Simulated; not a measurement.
# Pt4Sn2Sr4Ni, PBE: a self-consistent calculation at fixed positions

Program: an electronic-structure code (development build), plane waves with its own PAW datasets. The cell is a crystal's, with a point defect. It was generated, and needn't be a real material.

## Input

Lengths are in Å, energies in eV and positions fractional. Keys for the starting density, mixing and convergence are left out.

```yaml
crystal:
  lattice:
    - [5.289911, 3.05511, 0.045429]
    - [5.390282, -3.227164, 0.006627]
    - [1.926716, -0.08407, -8.421376]
  atoms:
    - { symbol: Pt, position: [0.29599, 0.999657, 0.009842] }
    - { symbol: Pt, position: [0.017431, 0.714663, 0.496086] }
    - { symbol: Pt, position: [0.731565, 0.995048, 0.007182] }
    - { symbol: Pt, position: [0.01045, 0.26186, 0.501198] }
    - { symbol: Sn, position: [0.142067, 0.884236, 0.738381] }
    - { symbol: Sn, position: [0.859103, 0.150007, 0.233999] }
    - { symbol: Sr, position: [0.468789, 0.224416, 0.662071] }
    - { symbol: Sr, position: [0.770345, 0.540453, 0.836248] }
    - { symbol: Sr, position: [0.554097, 0.812485, 0.337557] }
    - { symbol: Sr, position: [0.210385, 0.490179, 0.142986] }
    - { symbol: Ni, position: [0.368718, 0.513478, 0.868679] }
kpoints:
  mp_grid: { grid: [4, 4, 2], shift: [0.0, 0.0, 0.5] }
magnetization:
  spin_polarized: false
scf:
  occupations: { method: fermi_dirac }
  lower_state_search: "off"
hamiltonian:
  pseudopotentials: { kind: paw }
  xc: pbe
basis:
  ecutwfc: 420
```

## Result

- Free energy: -82162.2726 eV per cell, -7469.2975 eV per atom (its zero depends on the PAW datasets)
- Energy extrapolated to zero smearing: -82162.1683 eV per cell
- Valence electrons: 158
- k-points at the start of the run: 16
- Spin: not polarised

Electrons near each atom are the smooth valence density's integral over a sphere (radii in Å: Pt 1.40, Sn 1.40, Sr 1.40, Ni 1.38). The spheres may overlap, only waves up to 11 Å⁻¹ are summed, and the values aren't ionic charges.

| Atom | Electrons |
|---|---|
| Pt 1 | 16.85 |
| Pt 2 | 16.82 |
| Pt 3 | 16.90 |
| Pt 4 | 16.84 |
| Sn 5 | 12.40 |
| Sn 6 | 12.22 |
| Sr 7 | 8.12 |
| Sr 8 | 8.13 |
| Sr 9 | 8.04 |
| Sr 10 | 8.16 |
| Ni 11 | 17.93 |

Long-wave Fourier components of the smooth valence density, as its integral over the cell times exp(-iG·r), in electrons:

| h k l | d, Å | Re | Im |
|---|---|---|---|
| 0 0 1 | 8.430 | 12.9 | 11.3 |
| 0 1 0 | 5.447 | 14.5 | 0.84 |
| 1 0 0 | 5.312 | 16.2 | -13.1 |
| 1 1 0 | 5.210 | 11.8 | 10.6 |
| 1 1 1 | 4.939 | 1.10 | 18.4 |
| 0 1 1 | 4.860 | 6.01 | -12.0 |
| 1 0 1 | 4.713 | -16.4 | -13.3 |
| 0 1 -1 | 4.335 | 19.5 | 14.0 |
| 1 0 -1 | 4.303 | -49.6 | 4.02 |
| 0 0 2 | 4.215 | 23.5 | 8.84 |
| 1 1 -1 | 4.054 | 12.2 | -2.31 |
| 1 1 2 | 3.694 | -17.2 | 9.01 |
| 0 1 2 | 3.555 | -1.15 | -16.9 |
| 1 0 2 | 3.476 | 11.4 | -13.8 |

This state isn't known to be the ground state.
